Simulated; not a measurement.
# In8Yb2Ni2, PBE: a self-consistent calculation at fixed positions

Program: an electronic-structure code (development build), plane waves with its own PAW datasets. The cell is disordered. It was generated, and needn't be a real material.

## Input

Lengths are in Å, energies in eV and positions fractional. Keys for the starting density, mixing and convergence are left out.

```yaml
crystal:
  lattice:
    - [6.183486, 0.544002, -0.022448]
    - [-0.21649, 5.764151, -0.219921]
    - [0.473118, 0.993362, 7.911819]
  atoms:
    - { symbol: In, position: [0.540121, 0.603098, 0.680032] }
    - { symbol: In, position: [0.265911, 0.568437, 0.984169] }
    - { symbol: In, position: [0.869139, 0.980221, 0.786731] }
    - { symbol: In, position: [0.281739, 0.118701, 0.862612] }
    - { symbol: Yb, position: [0.041802, 0.513154, 0.645018] }
    - { symbol: Yb, position: [0.76244, 0.60318, 0.080114] }
    - { symbol: In, position: [0.289873, 0.899998, 0.425555] }
    - { symbol: In, position: [0.575228, 0.108366, 0.121298] }
    - { symbol: In, position: [0.374023, 0.438699, 0.33234] }
    - { symbol: In, position: [0.048097, 0.158102, 0.17783] }
    - { symbol: Ni, position: [0.557337, 0.160586, 0.58232] }
    - { symbol: Ni, position: [0.766578, 0.872571, 0.386726] }
kpoints:
  mp_grid: { grid: [3, 3, 3], shift: [0.5, 0.5, 0.0] }
magnetization:
  spin_polarized: false
scf:
  occupations: { method: fermi_dirac }
  lower_state_search: "off"
hamiltonian:
  pseudopotentials: { kind: paw }
  xc: pbe
basis:
  ecutwfc: 420
```

## Result

- Free energy: -84051.2906 eV per cell, -7004.2742 eV per atom (its zero depends on the PAW datasets)
- Energy extrapolated to zero smearing: -84051.1091 eV per cell
- Valence electrons: 188
- k-points at the start of the run: 14
- Spin: not polarised

Electrons near each atom are the smooth valence density's integral over a sphere (radii in Å: In 1.40, Yb 1.40, Ni 1.38). The spheres may overlap, only waves up to 11 Å⁻¹ are summed, and the values aren't ionic charges.

| Atom | Electrons |
|---|---|
| In 1 | 11.49 |
| In 2 | 11.58 |
| In 3 | 11.49 |
| In 4 | 11.58 |
| Yb 5 | 22.06 |
| Yb 6 | 22.06 |
| In 7 | 11.52 |
| In 8 | 11.60 |
| In 9 | 11.58 |
| In 10 | 11.54 |
| Ni 11 | 17.41 |
| Ni 12 | 17.29 |

Long-wave Fourier components of the smooth valence density, as its integral over the cell times exp(-iG·r), in electrons:

| h k l | d, Å | Re | Im |
|---|---|---|---|
| 0 0 1 | 7.944 | -7.67 | 2.14 |
| 1 0 0 | 6.188 | -8.01 | 10.3 |
| 0 1 0 | 5.746 | -4.16 | 3.79 |
| 1 0 1 | 5.036 | 18.5 | 9.73 |
| 0 1 1 | 4.846 | -6.71 | -11.7 |
| 1 0 -1 | 4.740 | -1.97 | -4.88 |
| 0 1 -1 | 4.486 | -14.8 | 8.17 |
| 1 1 0 | 4.308 | -29.5 | 21.8 |
| 1 -1 0 | 4.119 | 8.62 | -0.08 |
| 0 0 2 | 3.972 | 4.25 | -25.4 |
| 1 1 1 | 3.964 | -5.61 | -25.3 |
| 1 -1 -1 | 3.682 | 17.0 | 12.5 |
| 1 -1 1 | 3.632 | 19.0 | -26.1 |
| 1 1 -1 | 3.632 | 9.57 | -20.6 |

This state isn't known to be the ground state.
